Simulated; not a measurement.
# Ag2AsKO4, r2SCAN: a self-consistent calculation at fixed positions

Program: an electronic-structure code (development build), plane waves with its own PAW datasets. The cell is a slab in vacuum. It was generated, and needn't be a real material.

## Input

Lengths are in Å, energies in eV and positions fractional. Keys for the starting density, mixing and convergence are left out.

```yaml
crystal:
  lattice:
    - [5.490494, 0.0, 0.0]
    - [-2.629182, 4.885774, 0.0]
    - [0.0, 0.0, 20.48821499]
  atoms:
    - { symbol: Ag, position: [0.149764, 0.911232, 0.58512735] }
    - { symbol: Ag, position: [0.437486, 0.60693, 0.4761092] }
    - { symbol: As, position: [0.071399, 0.945295, 0.42089849] }
    - { symbol: K, position: [0.797225, 0.256454, 0.5355973] }
    - { symbol: O, position: [0.701014, 0.714717, 0.57479869] }
    - { symbol: O, position: [0.248279, 0.148688, 0.4880606] }
    - { symbol: O, position: [0.036981, 0.624514, 0.43000193] }
    - { symbol: O, position: [0.753232, 0.926996, 0.41487265] }
kpoints:
  mp_grid: { grid: [4, 4, 1], shift: [0.0, 0.0, 0.0] }
magnetization:
  spin_polarized: false
scf:
  occupations: { method: methfessel_paxton, width: 0.2277 }
  lower_state_search: "off"
hamiltonian:
  pseudopotentials: { kind: paw }
  xc: r2scan
efield:
  axis: 3
  dipole_correction: true
  amplitude: -0.276
basis:
  ecutwfc: 500
```

## Result

- Free energy: -23882.3667 eV per cell, -2985.2958 eV per atom (its zero depends on the PAW datasets)
- Energy extrapolated to zero smearing: -23882.3757 eV per cell
- Valence electrons: 86
- k-points at the start of the run: 10
- Spin: not polarised

Electrons near each atom are the smooth valence density's integral over a sphere (radii in Å: Ag 1.40, As 1.40, K 1.40, O 0.95). The spheres may overlap, only waves up to 11 Å⁻¹ are summed, and the values aren't ionic charges.

| Atom | Electrons |
|---|---|
| Ag 1 | 17.88 |
| Ag 2 | 17.88 |
| As 3 | 15.62 |
| K 4 | 7.83 |
| O 5 | 5.42 |
| O 6 | 5.70 |
| O 7 | 5.66 |
| O 8 | 5.67 |

Long-wave Fourier components of the smooth valence density, as its integral over the cell times exp(-iG·r), in electrons:

| h k l | d, Å | Re | Im |
|---|---|---|---|
| 0 0 1 | 20.488 | -78.2 | -1.66 |
| 0 0 2 | 10.244 | 57.4 | 3.53 |
| 0 0 3 | 6.829 | -29.9 | -5.64 |
| 0 0 4 | 5.122 | 3.53 | 7.74 |
| 0 1 0 | 4.886 | 15.3 | 23.1 |
| 1 0 0 | 4.835 | 11.5 | -13.5 |
| 0 1 1 | 4.753 | -11.3 | -18.5 |
| 0 1 -1 | 4.753 | -12.6 | -21.5 |
| 1 -1 0 | 4.738 | 18.6 | -9.56 |
| 1 0 1 | 4.706 | -7.47 | 11.4 |
| 1 0 -1 | 4.706 | -9.67 | 13.3 |
| 1 -1 1 | 4.616 | -10.4 | 3.88 |
| 1 -1 -1 | 4.616 | -23.2 | 9.99 |
| 0 1 2 | 4.410 | 1.15 | 8.89 |

This state isn't known to be the ground state.
